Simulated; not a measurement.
# Ta, r2SCAN +U with spin-orbit coupling: a self-consistent calculation at fixed positions

Program: an electronic-structure code (development build), plane waves with its own PAW datasets. The cell is a known structure type with other elements put in, at an estimated volume. It was generated, and needn't be a real material.

## Input

Lengths are in Å, energies in eV and positions fractional. Keys for the starting density, mixing and convergence are left out.

```yaml
crystal:
  lattice:
    - [-1.600019, 1.600019, 1.600019]
    - [1.600019, -1.600019, 1.600019]
    - [1.600019, 1.600019, -1.600019]
  atoms:
    - { symbol: Ta, position: [0.0, 0.0, 0.0] }
kpoints:
  mp_grid: { grid: [8, 8, 8], shift: [0.5, 0.5, 0.5] }
magnetization:
  noncollinear: true
  spin_orbit: true
scf:
  occupations: { method: fermi_dirac }
hamiltonian:
  pseudopotentials: { kind: paw_fr }
  xc: r2scan
  hubbard:
    projectors: all-electron-ortho-atomic
    sites: [{ species: Ta, l: d, u_eff: 7.8 }]
basis:
  ecutwfc: 500
```

## Result

- Free energy: -9911.1038 eV per cell, -9911.1038 eV per atom (its zero depends on the PAW datasets)
- Energy extrapolated to zero smearing: -9911.0839 eV per cell
- Valence electrons: 13
- k-points at the start of the run: 26
- Spin: spinor wavefunctions, with every site's spin moment under 0.01 μB

Electrons near each atom are the smooth valence density's integral over a sphere (radii in Å: Ta 1.40). The spheres may overlap, only waves up to 11 Å⁻¹ are summed, and the values aren't ionic charges.

| Atom | Electrons |
|---|---|
| Ta 1 | 11.72 |

Eigenvalues of the Hubbard occupation matrices (spin and orbital together):

- Ta 1 5d: 0.19 0.19 0.19 0.19 0.27 0.27 0.73 0.73 0.73 0.73

Long-wave Fourier components of the smooth valence density, as its integral over the cell times exp(-iG·r), in electrons:

| h k l | d, Å | Re | Im |
|---|---|---|---|
| 0 0 1 | 2.263 | 4.44 | 0.00 |
| 0 1 0 | 2.263 | 4.44 | 0.00 |
| 0 1 -1 | 2.263 | 4.44 | 0.00 |
| 1 0 0 | 2.263 | 4.44 | 0.00 |
| 1 0 -1 | 2.263 | 4.44 | 0.00 |
| 1 -1 0 | 2.263 | 4.44 | 0.00 |
| 1 1 -1 | 1.600 | 1.85 | 0.00 |
| 1 -1 1 | 1.600 | 1.85 | 0.00 |
| 1 -1 -1 | 1.600 | 1.85 | 0.00 |
| 0 1 1 | 1.306 | 0.83 | 0.00 |
| 0 1 -2 | 1.306 | 0.83 | 0.00 |
| 0 2 -1 | 1.306 | 0.83 | 0.00 |
| 1 0 1 | 1.306 | 0.83 | 0.00 |
| 1 0 -2 | 1.306 | 0.83 | 0.00 |

A later search on this cell and these settings reached a lower state, so the state above isn't the ground state.
